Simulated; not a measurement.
# CuZn7F16, PBE +U: a self-consistent calculation at fixed positions

Program: an electronic-structure code (development build), plane waves with its own PAW datasets. The cell is a crystal's, with a point defect. It was generated, and needn't be a real material.

## Input

Lengths are in Å, energies in eV and positions fractional. Keys for the starting density, mixing and convergence are left out.

```yaml
crystal:
  lattice:
    - [4.65414168, 4.65414168, 0.0]
    - [-4.65414168, 4.65414168, 0.0]
    - [0.0, 0.0, 6.14346702]
  atoms:
    - { symbol: Cu, position: [0.0, 0.0, 0.0], spin: 1.0 }
    - { symbol: Zn, position: [0.0, 0.0, 0.5] }
    - { symbol: Zn, position: [0.5, 0.5, 0.0] }
    - { symbol: Zn, position: [0.5, 0.5, 0.5] }
    - { symbol: Zn, position: [0.5, 0.0, 0.25] }
    - { symbol: Zn, position: [0.5, 0.0, 0.75] }
    - { symbol: Zn, position: [0.0, 0.5, 0.25] }
    - { symbol: Zn, position: [0.0, 0.5, 0.75] }
    - { symbol: F, position: [0.318143182, 0.0, 0.0] }
    - { symbol: F, position: [0.304, 0.0, 0.5] }
    - { symbol: F, position: [0.804, 0.5, 0.0] }
    - { symbol: F, position: [0.804, 0.5, 0.5] }
    - { symbol: F, position: [0.681856818, 0.0, 0.0] }
    - { symbol: F, position: [0.696, 0.0, 0.5] }
    - { symbol: F, position: [0.196, 0.5, 0.0] }
    - { symbol: F, position: [0.196, 0.5, 0.5] }
    - { symbol: F, position: [0.5, 0.696, 0.25] }
    - { symbol: F, position: [0.5, 0.696, 0.75] }
    - { symbol: F, position: [0.0, 0.205096511, 0.261602692] }
    - { symbol: F, position: [0.0, 0.205096511, 0.738397308] }
    - { symbol: F, position: [0.5, 0.304, 0.25] }
    - { symbol: F, position: [0.5, 0.304, 0.75] }
    - { symbol: F, position: [0.0, 0.794903489, 0.261602692] }
    - { symbol: F, position: [0.0, 0.794903489, 0.738397308] }
kpoints:
  mp_grid: { grid: [3, 3, 3], shift: [0.5, 0.5, 0.0] }
magnetization:
  spin_polarized: true
scf:
  occupations: { method: fermi_dirac, width: 0.0128 }
hamiltonian:
  pseudopotentials: { kind: paw }
  xc: pbe
  hubbard:
    projectors: all-electron-ortho-atomic
    sites: [{ species: Cu, l: d, u_eff: 4.73 }]
basis:
  ecutwfc: 420
```

## Result

- Free energy: -42798.3389 eV per cell, -1783.2641 eV per atom (its zero depends on the PAW datasets)
- Energy extrapolated to zero smearing: -42798.3389 eV per cell
- Valence electrons: 215
- k-points at the start of the run: 8
- Spin: collinear

Electrons near each atom are the smooth valence density's integral over a sphere (radii in Å: Cu 1.40, Zn 1.40, F 0.96). The spheres may overlap, only waves up to 11 Å⁻¹ are summed, and the values aren't ionic charges. The spin moments are the program's own, from other spheres that don't overlap.

| Atom | Electrons | Spin moment, μB |
|---|---|---|
| Cu 1 | 18.25 | 0.78 |
| Zn 2 | 11.80 | 0.00 |
| Zn 3 | 11.74 | 0.00 |
| Zn 4 | 11.73 | 0.00 |
| Zn 5 | 11.87 | 0.01 |
| Zn 6 | 11.87 | 0.01 |
| Zn 7 | 11.88 | 0.00 |
| Zn 8 | 11.88 | 0.00 |
| F 9 | 6.74 | 0.05 |
| F 10 | 6.75 | 0.00 |
| F 11 | 6.75 | 0.00 |
| F 12 | 6.75 | 0.00 |
| F 13 | 6.74 | 0.05 |
| F 14 | 6.75 | 0.00 |
| F 15 | 6.75 | 0.00 |
| F 16 | 6.75 | 0.00 |
| F 17 | 6.75 | 0.00 |
| F 18 | 6.75 | 0.00 |
| F 19 | 6.74 | 0.01 |
| F 20 | 6.74 | 0.01 |
| F 21 | 6.75 | 0.00 |
| F 22 | 6.75 | 0.00 |
| F 23 | 6.74 | 0.01 |
| F 24 | 6.74 | 0.01 |

Eigenvalues of the Hubbard occupation matrices (spin up; spin down):

- Cu 1 3d: 0.99 1.00 1.00 1.00 1.00; 0.23 1.00 1.00 1.00 1.00

Long-wave Fourier components of the smooth valence density, as its integral over the cell times exp(-iG·r), in electrons:

| h k l | d, Å | Re | Im |
|---|---|---|---|
| 0 1 0 | 6.582 | 5.23 | 0.00 |
| 1 0 0 | 6.582 | 5.70 | 0.00 |
| 0 0 1 | 6.144 | 4.73 | 0.00 |
| 1 1 0 | 4.654 | 4.13 | 0.00 |
| 1 -1 0 | 4.654 | 4.13 | 0.00 |
| 0 1 1 | 4.491 | 5.96 | 0.00 |
| 0 1 -1 | 4.491 | 5.96 | 0.00 |
| 1 0 1 | 4.491 | 3.65 | 0.00 |
| 1 0 -1 | 4.491 | 3.65 | 0.00 |
| 1 1 1 | 3.710 | 4.85 | 0.00 |
| 1 1 -1 | 3.710 | 4.85 | 0.00 |
| 1 -1 1 | 3.710 | 4.85 | 0.00 |
| 1 -1 -1 | 3.710 | 4.85 | 0.00 |
| 0 2 0 | 3.291 | 84.5 | 0.00 |

This state isn't known to be the ground state.
